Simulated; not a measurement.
# O2Rh2, BLYP: a self-consistent calculation at fixed positions

Program: an electronic-structure code (development build), plane waves with its own PAW datasets. The cell is a known structure type with other elements put in, at an estimated volume. It was generated, and needn't be a real material.

## Input

Lengths are in Å, energies in eV and positions fractional. Keys for the starting density, mixing and convergence are left out.

```yaml
crystal:
  lattice:
    - [1.456038, 2.52193, 0.0]
    - [-1.456038, 2.52193, 0.0]
    - [0.0, 0.0, 4.411995]
  atoms:
    - { symbol: O, position: [0.3333, 0.3334, 0.25] }
    - { symbol: O, position: [0.6666, 0.6667, 0.75] }
    - { symbol: Rh, position: [0.0, 0.0, 0.0] }
    - { symbol: Rh, position: [0.0, 0.0, 0.5] }
kpoints:
  mp_grid: { grid: [7, 7, 4], shift: [0.0, 0.0, 0.0] }
magnetization:
  spin_polarized: false
scf:
  occupations: { method: gaussian, width: 0.2441 }
  lower_state_search: "off"
hamiltonian:
  pseudopotentials: { kind: paw }
  xc: blyp
basis:
  ecutwfc: 420
```

## Result

- Free energy: -13961.2524 eV per cell, -3490.3131 eV per atom (its zero depends on the PAW datasets)
- Energy extrapolated to zero smearing: -13961.2094 eV per cell
- Valence electrons: 46
- k-points at the start of the run: 48
- Spin: not polarised

Electrons near each atom are the smooth valence density's integral over a sphere (radii in Å: O 0.95, Rh 1.40). The spheres may overlap, only waves up to 11 Å⁻¹ are summed, and the values aren't ionic charges.

| Atom | Electrons |
|---|---|
| O 1 | 5.97 |
| O 2 | 5.97 |
| Rh 3 | 17.80 |
| Rh 4 | 17.80 |

Long-wave Fourier components of the smooth valence density, as its integral over the cell times exp(-iG·r), in electrons:

| h k l | d, Å | Re | Im |
|---|---|---|---|
| 0 1 0 | 2.522 | 14.5 | 0.00 |
| 1 0 0 | 2.522 | 14.5 | 0.00 |
| 1 1 0 | 2.522 | 14.5 | 0.00 |
| 0 0 2 | 2.206 | 8.81 | 0.00 |
| 0 1 1 | 2.189 | -5.85 | 0.00 |
| 0 1 -1 | 2.189 | 5.85 | 0.00 |
| 1 0 1 | 2.189 | -5.85 | 0.00 |
| 1 0 -1 | 2.189 | 5.85 | 0.00 |
| 1 1 1 | 2.189 | 5.85 | 0.00 |
| 1 1 -1 | 2.189 | -5.85 | 0.00 |
| 0 1 2 | 1.660 | 12.0 | 0.00 |
| 0 1 -2 | 1.660 | 12.0 | 0.00 |
| 1 0 2 | 1.660 | 12.0 | 0.00 |
| 1 0 -2 | 1.660 | 12.0 | 0.00 |

This state isn't known to be the ground state.
